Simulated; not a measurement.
# N2Ti2Br2, LC-ωPBE: a self-consistent calculation at fixed positions

Program: an electronic-structure code (development build), plane waves with its own PAW datasets. The cell is a known structure type with other elements put in, then strained and with its atoms displaced. It was generated, and needn't be a real material.

## Input

Lengths are in Å, energies in eV and positions fractional. Keys for the starting density, mixing and convergence are left out.

```yaml
crystal:
  lattice:
    - [3.672909, -0.063591, 0.026444]
    - [-0.056718, 3.327868, 0.020498]
    - [0.060087, 0.052222, 8.255418]
  atoms:
    - { symbol: "N", position: [0.994751, 0.006466, 0.965074] }
    - { symbol: "N", position: [0.508393, 0.500681, 0.027749] }
    - { symbol: Ti, position: [0.993384, 0.500939, 0.077336] }
    - { symbol: Ti, position: [0.503209, 0.007534, 0.921451] }
    - { symbol: Br, position: [0.990904, 0.000734, 0.315903] }
    - { symbol: Br, position: [0.504055, 0.498029, 0.685391] }
kpoints:
  mp_grid: { grid: [3, 3, 1], shift: [0, 0, 0] }
magnetization:
  spin_polarized: false
scf:
  occupations: { method: gaussian, width: 0.0172 }
hamiltonian:
  pseudopotentials: { kind: paw }
  xc: lc_wpbe
basis:
  ecutwfc: 420
```

## Result

The hybrid ran on the mesh above. Its free energy and density were then corrected to a 5×5×2 mesh, by adding the change that a PBE run showed between the two meshes.

- Free energy: -11344.5846 eV per cell, -1890.7641 eV per atom (its zero depends on the PAW datasets)
- Valence electrons: 48
- k-points at the start of the run: 5
- Spin: not polarised

Electrons near each atom are the smooth valence density's integral over a sphere (radii in Å: N 1.02, Ti 1.40, Br 1.40). The spheres may overlap, only waves up to 11 Å⁻¹ are summed, and the values aren't ionic charges.

| Atom | Electrons |
|---|---|
| N 1 | 5.34 |
| N 2 | 5.36 |
| Ti 3 | 12.23 |
| Ti 4 | 12.36 |
| Br 5 | 6.18 |
| Br 6 | 6.20 |

Long-wave Fourier components of the smooth valence density, as the integral over the cell of the density times exp(-iG·r), in electrons:

| h k l | d, Å | Re | Im |
|---|---|---|---|
| 0 0 1 | 8.254 | 23.7 | 0.32 |
| 0 0 2 | 4.127 | 11.4 | 0.47 |
| 1 0 0 | 3.671 | -0.02 | 1.18 |
| 1 0 1 | 3.373 | 0.15 | -11.5 |
| 1 0 -1 | 3.336 | -0.22 | 12.6 |
| 0 1 0 | 3.326 | -0.01 | -0.53 |
| 0 1 1 | 3.099 | 0.16 | 2.24 |
| 0 1 -1 | 3.071 | -0.32 | -3.03 |
| 1 0 2 | 2.763 | 0.07 | -4.81 |
| 0 0 3 | 2.751 | 11.4 | 0.33 |
| 1 0 -2 | 2.723 | -0.08 | 5.56 |
| 0 1 2 | 2.606 | 0.16 | 15.7 |
| 0 1 -2 | 2.574 | -0.49 | -15.9 |
| 1 -1 0 | 2.508 | -2.39 | -0.34 |

This state isn't known to be the ground state.
